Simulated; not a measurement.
# Sn6Gd2W4Zr2, PBE: a self-consistent calculation at fixed positions

Program: an electronic-structure code (development build), plane waves with its own PAW datasets. The cell is a stack of two films. It was generated, and needn't be a real material.

## Input

Lengths are in Å, energies in eV and positions fractional. Keys for the starting density, mixing and convergence are left out.

```yaml
crystal:
  lattice:
    - [5.9165, 0.0625, 0.007243]
    - [-2.904124, 5.108444, -0.020241]
    - [0.013413, -0.035542, 10.911825]
  atoms:
    - { symbol: Sn, position: [0.362352, 0.888262, 0.140985] }
    - { symbol: Sn, position: [0.018234, 0.205084, 0.44418] }
    - { symbol: Sn, position: [0.85833, 0.893114, 0.15955] }
    - { symbol: Sn, position: [0.547138, 0.216843, 0.455789] }
    - { symbol: Sn, position: [0.365634, 0.375347, 0.140586] }
    - { symbol: Sn, position: [0.067313, 0.712262, 0.45367] }
    - { symbol: Gd, position: [0.84595, 0.361486, 0.147375] }
    - { symbol: Gd, position: [0.536417, 0.734384, 0.439915] }
    - { symbol: W, position: [0.105408, 0.338506, 0.892211] }
    - { symbol: W, position: [0.077486, 0.820022, 0.903366] }
    - { symbol: W, position: [0.590066, 0.825907, 0.892276] }
    - { symbol: W, position: [0.91169, 0.977314, 0.721478] }
    - { symbol: Zr, position: [0.248494, 0.657176, 0.687054] }
    - { symbol: Zr, position: [0.60183, 0.326617, 0.764607] }
kpoints:
  mp_grid: { grid: [4, 4, 2], shift: [0.0, 0.5, 0.0] }
magnetization:
  spin_polarized: false
scf:
  occupations: { method: fermi_dirac }
  lower_state_search: "off"
hamiltonian:
  pseudopotentials: { kind: paw }
  xc: pbe
basis:
  ecutwfc: 420
```

## Result

- Free energy: -104698.3569 eV per cell, -7478.4541 eV per atom (its zero depends on the PAW datasets)
- Energy extrapolated to zero smearing: -104697.4821 eV per cell
- Valence electrons: 200
- k-points at the start of the run: 16
- Spin: not polarised

Electrons near each atom are the smooth valence density's integral over a sphere (radii in Å: Sn 1.40, Gd 1.40, W 1.40, Zr 1.40). The spheres may overlap, only waves up to 11 Å⁻¹ are summed, and the values aren't ionic charges.

| Atom | Electrons |
|---|---|
| Sn 1 | 12.42 |
| Sn 2 | 12.39 |
| Sn 3 | 12.39 |
| Sn 4 | 12.37 |
| Sn 5 | 12.38 |
| Sn 6 | 12.46 |
| Gd 7 | 16.07 |
| Gd 8 | 16.13 |
| W 9 | 12.32 |
| W 10 | 12.30 |
| W 11 | 12.35 |
| W 12 | 12.42 |
| Zr 13 | 10.09 |
| Zr 14 | 9.71 |

Long-wave Fourier components of the smooth valence density, as its integral over the cell times exp(-iG·r), in electrons:

| h k l | d, Å | Re | Im |
|---|---|---|---|
| 0 0 1 | 10.912 | 6.27 | -5.00 |
| 0 0 2 | 5.456 | 7.94 | 6.58 |
| 1 0 0 | 5.174 | 8.40 | 0.44 |
| 0 1 0 | 5.139 | 7.13 | 10.4 |
| 1 -1 0 | 5.081 | -4.07 | 16.6 |
| 1 0 -1 | 4.677 | 2.64 | -8.52 |
| 1 0 1 | 4.673 | 12.1 | 5.95 |
| 0 1 -1 | 4.661 | 8.90 | -5.06 |
| 0 1 1 | 4.637 | -7.06 | 1.16 |
| 1 -1 1 | 4.615 | -0.99 | 4.50 |
| 1 -1 -1 | 4.596 | 6.75 | -5.04 |
| 1 0 -2 | 3.756 | -5.10 | -9.20 |
| 0 1 -2 | 3.753 | 7.85 | 2.41 |
| 1 0 2 | 3.752 | -0.77 | -6.79 |

This state isn't known to be the ground state.
